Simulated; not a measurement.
# Ti4CeCr, a composed functional: a self-consistent calculation at fixed positions

Program: an electronic-structure code (development build), plane waves with its own PAW datasets. The cell is a known structure type with other elements put in, at an estimated volume. It was generated, and needn't be a real material.

## Input

Lengths are in Å, energies in eV and positions fractional. Keys for the starting density, mixing and convergence are left out.

```yaml
crystal:
  lattice:
    - [0.0, 3.61337716, 3.61337716]
    - [3.61337716, 0.0, 3.61337716]
    - [3.61337716, 3.61337716, 0.0]
  atoms:
    - { symbol: Ti, position: [0.62567, 0.62567, 0.62567], spin: 1.0 }
    - { symbol: Ti, position: [0.12299, 0.62567, 0.62567], spin: 1.0 }
    - { symbol: Ti, position: [0.62567, 0.62567, 0.12299], spin: 1.0 }
    - { symbol: Ti, position: [0.62567, 0.12299, 0.62567], spin: 1.0 }
    - { symbol: Ce, position: [0.25, 0.25, 0.25], spin: 1.0 }
    - { symbol: Cr, position: [0.0, 0.0, 0.0], spin: 3.0 }
kpoints:
  mp_grid: { grid: [4, 4, 4], shift: [0, 0, 0] }
magnetization:
  spin_polarized: true
scf:
  occupations: { method: cold, width: 0.012 }
hamiltonian:
  pseudopotentials: { kind: paw }
  xc:
    exchange: hjs_pbesol
    correlation: pbesol
    exx: { coeff: 0.232, omega: 0.237 }
basis:
  ecutwfc: 420
```

## Result

- Free energy: -19783.1091 eV per cell, -3297.1848 eV per atom (its zero depends on the PAW datasets)
- Energy extrapolated to zero smearing: -19783.1091 eV per cell
- Valence electrons: 74
- k-points at the start of the run: 8
- Spin: collinear
- Total spin moment of the cell: about 0.2 μB

Electrons near each atom are the smooth valence density's integral over a sphere (radii in Å: Ti 1.40, Ce 1.40, Cr 1.40). The spheres may overlap, only waves up to 11 Å⁻¹ are summed, and the values aren't ionic charges. The spin moments are the program's own, from other spheres that don't overlap.

| Atom | Electrons | Spin moment, μB |
|---|---|---|
| Ti 1 | 11.44 | -0.55 |
| Ti 2 | 11.44 | -0.55 |
| Ti 3 | 11.44 | -0.55 |
| Ti 4 | 11.44 | -0.55 |
| Ce 5 | 9.69 | -0.22 |
| Cr 6 | 13.25 | 3.34 |

Long-wave Fourier components of the smooth valence density, as its integral over the cell times exp(-iG·r), in electrons:

| h k l | d, Å | Re | Im |
|---|---|---|---|
| 1 1 1 | 4.172 | -1.50 | -5.93 |
| 0 0 1 | 4.172 | -1.50 | 5.93 |
| 0 1 0 | 4.172 | -1.50 | 5.93 |
| 1 0 0 | 4.172 | -1.50 | 5.93 |
| 0 1 1 | 3.613 | 4.29 | 0.00 |
| 1 0 1 | 3.613 | 4.29 | 0.00 |
| 1 1 0 | 3.613 | 4.29 | 0.00 |
| 1 1 2 | 2.555 | 11.6 | 0.00 |
| 1 2 1 | 2.555 | 11.6 | 0.00 |
| 1 -1 0 | 2.555 | 11.6 | 0.00 |
| 2 1 1 | 2.555 | 11.6 | 0.00 |
| 0 1 -1 | 2.555 | 11.6 | 0.00 |
| 1 0 -1 | 2.555 | 11.6 | 0.00 |
| 0 2 1 | 2.179 | 14.7 | 9.40 |

This state isn't known to be the ground state. An open f shell has many self-consistent states, and a run often ends in a higher one.
